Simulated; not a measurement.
# Zr2Al4, LDA: a self-consistent calculation at fixed positions

Program: an electronic-structure code (development build), plane waves with its own PAW datasets. The cell is a known structure type with other elements put in, at an estimated volume, with no exact symmetry. It was generated, and needn't be a real material.

## Input

Lengths are in Å, energies in eV and positions fractional. Keys for the starting density, mixing and convergence are left out.

```yaml
crystal:
  lattice:
    - [0.08654284, 3.67425059, 3.50407893]
    - [3.72340842, 0.10319351, 3.48742927]
    - [3.76640505, 3.70059654, 0.06019688]
  atoms:
    - { symbol: Zr, position: [0.001421, 0.949112, 0.02231] }
    - { symbol: Zr, position: [0.236578, 0.297686, 0.179283] }
    - { symbol: Al, position: [0.643132, 0.634832, 0.588715] }
    - { symbol: Al, position: [0.145722, 0.616974, 0.623117] }
    - { symbol: Al, position: [0.676665, 0.577939, 0.125473] }
    - { symbol: Al, position: [0.623519, 0.137587, 0.624207] }
kpoints:
  mp_grid: { grid: [5, 5, 4], shift: [0.0, 0.5, 0.5] }
magnetization:
  spin_polarized: false
scf:
  occupations: { method: methfessel_paxton, width: 0.0405 }
hamiltonian:
  pseudopotentials: { kind: paw }
  xc: lda
basis:
  ecutwfc: 420
```

## Result

- Free energy: -10207.6864 eV per cell, -1701.2811 eV per atom (its zero depends on the PAW datasets)
- Energy extrapolated to zero smearing: -10207.6864 eV per cell
- Valence electrons: 36
- k-points at the start of the run: 50
- Spin: not polarised

Electrons near each atom are the smooth valence density's integral over a sphere (radii in Å: Zr 1.40, Al 1.40). The spheres may overlap, only waves up to 11 Å⁻¹ are summed, and the values aren't ionic charges.

| Atom | Electrons |
|---|---|
| Zr 1 | 10.34 |
| Zr 2 | 10.42 |
| Al 3 | 2.67 |
| Al 4 | 2.69 |
| Al 5 | 2.75 |
| Al 6 | 2.66 |

Long-wave Fourier components of the smooth valence density, as its integral over the cell times exp(-iG·r), in electrons:

| h k l | d, Å | Re | Im |
|---|---|---|---|
| 1 1 1 | 4.248 | 4.02 | 7.76 |
| 0 0 1 | 4.152 | 9.49 | -6.88 |
| 1 0 0 | 4.119 | 7.25 | -6.01 |
| 0 1 0 | 4.092 | 3.04 | -3.68 |
| 0 1 1 | 3.700 | -0.02 | 0.21 |
| 1 0 1 | 3.634 | 1.60 | -4.91 |
| 1 1 0 | 3.465 | -0.25 | 3.68 |
| 1 1 2 | 2.639 | 8.98 | 3.21 |
| 1 -1 0 | 2.548 | 8.85 | 0.11 |
| 1 2 1 | 2.544 | 8.92 | 2.01 |
| 2 1 1 | 2.535 | 9.16 | 2.20 |
| 1 0 -1 | 2.514 | 9.01 | -1.02 |
| 0 1 -1 | 2.481 | 7.42 | -1.13 |
| 1 2 2 | 2.247 | 5.11 | -2.34 |

This state isn't known to be the ground state.
